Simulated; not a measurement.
# Li3As2Se4PS4Zn, a composed functional: a self-consistent calculation at fixed positions

Program: an electronic-structure code (development build), plane waves with its own PAW datasets. The cell is a stack of two films. It was generated, and needn't be a real material.

## Input

Lengths are in Å, energies in eV and positions fractional. Keys for the starting density, mixing and convergence are left out.

```yaml
crystal:
  lattice:
    - [5.450042, 0.082038, -0.065156]
    - [-0.209568, -5.671384, -0.103973]
    - [-0.121872, 0.197382, 10.097556]
  atoms:
    - { symbol: Li, position: [0.802059, 0.621783, 0.392919] }
    - { symbol: Li, position: [0.720185, 0.186871, 0.112027] }
    - { symbol: As, position: [0.221669, 0.14519, 0.355004] }
    - { symbol: As, position: [0.296969, 0.659405, 0.151402] }
    - { symbol: Se, position: [0.252039, 0.608435, 0.376065] }
    - { symbol: Se, position: [0.253989, 0.176036, 0.134964] }
    - { symbol: Se, position: [0.796012, 0.167301, 0.382866] }
    - { symbol: Se, position: [0.729842, 0.64896, 0.139769] }
    - { symbol: P, position: [0.462294, 0.948927, 0.700854] }
    - { symbol: Li, position: [0.993516, 0.958386, 0.919784] }
    - { symbol: S, position: [0.269819, 0.746754, 0.798056] }
    - { symbol: S, position: [0.24301, 0.157227, 0.604898] }
    - { symbol: S, position: [0.701294, 0.160996, 0.794092] }
    - { symbol: S, position: [0.702213, 0.748736, 0.596603] }
    - { symbol: Zn, position: [0.466225, 0.461152, 0.920039] }
kpoints:
  mp_grid: { grid: [4, 3, 2], shift: [0.0, 0.0, 0.5] }
magnetization:
  spin_polarized: false
scf:
  occupations: { method: fermi_dirac, width: 0.0167 }
  lower_state_search: "off"
hamiltonian:
  pseudopotentials: { kind: paw }
  xc: { exchange: slater, correlation: lyp }
basis:
  ecutwfc: 420
```

## Result

- Free energy: -38794.5230 eV per cell, -2586.3015 eV per atom (its zero depends on the PAW datasets)
- Energy extrapolated to zero smearing: -38794.5206 eV per cell
- Valence electrons: 144
- k-points at the start of the run: 12
- Spin: not polarised

Electrons near each atom are the smooth valence density's integral over a sphere (radii in Å: Li 1.40, As 1.40, Se 1.40, P 1.39, S 1.32, Zn 1.40). The spheres may overlap, only waves up to 11 Å⁻¹ are summed, and the values aren't ionic charges.

| Atom | Electrons |
|---|---|
| Li 1 | 3.00 |
| Li 2 | 2.67 |
| As 3 | 14.16 |
| As 4 | 14.06 |
| Se 5 | 15.02 |
| Se 6 | 15.15 |
| Se 7 | 14.97 |
| Se 8 | 15.02 |
| P 9 | 6.24 |
| Li 10 | 2.76 |
| S 11 | 5.69 |
| S 12 | 5.43 |
| S 13 | 5.52 |
| S 14 | 5.34 |
| Zn 15 | 11.11 |

Long-wave Fourier components of the smooth valence density, as its integral over the cell times exp(-iG·r), in electrons:

| h k l | d, Å | Re | Im |
|---|---|---|---|
| 0 0 1 | 10.090 | 2.32 | -42.5 |
| 0 1 0 | 5.664 | -5.30 | -3.78 |
| 1 0 0 | 5.442 | -13.9 | -24.2 |
| 0 0 2 | 5.045 | -9.90 | 5.40 |
| 0 1 -1 | 5.023 | -11.0 | 1.17 |
| 0 1 1 | 4.860 | -17.3 | 15.8 |
| 1 0 -1 | 4.842 | 1.19 | 7.37 |
| 1 0 1 | 4.739 | -28.7 | -10.4 |
| 1 -1 0 | 4.032 | 15.7 | 8.99 |
| 0 1 -2 | 3.842 | -23.7 | -3.98 |
| 1 1 0 | 3.825 | 11.0 | -4.13 |
| 1 -1 1 | 3.755 | 21.8 | -17.0 |
| 1 0 -2 | 3.748 | -1.91 | 0.41 |
| 1 -1 -1 | 3.733 | 11.4 | -4.76 |

This state isn't known to be the ground state.
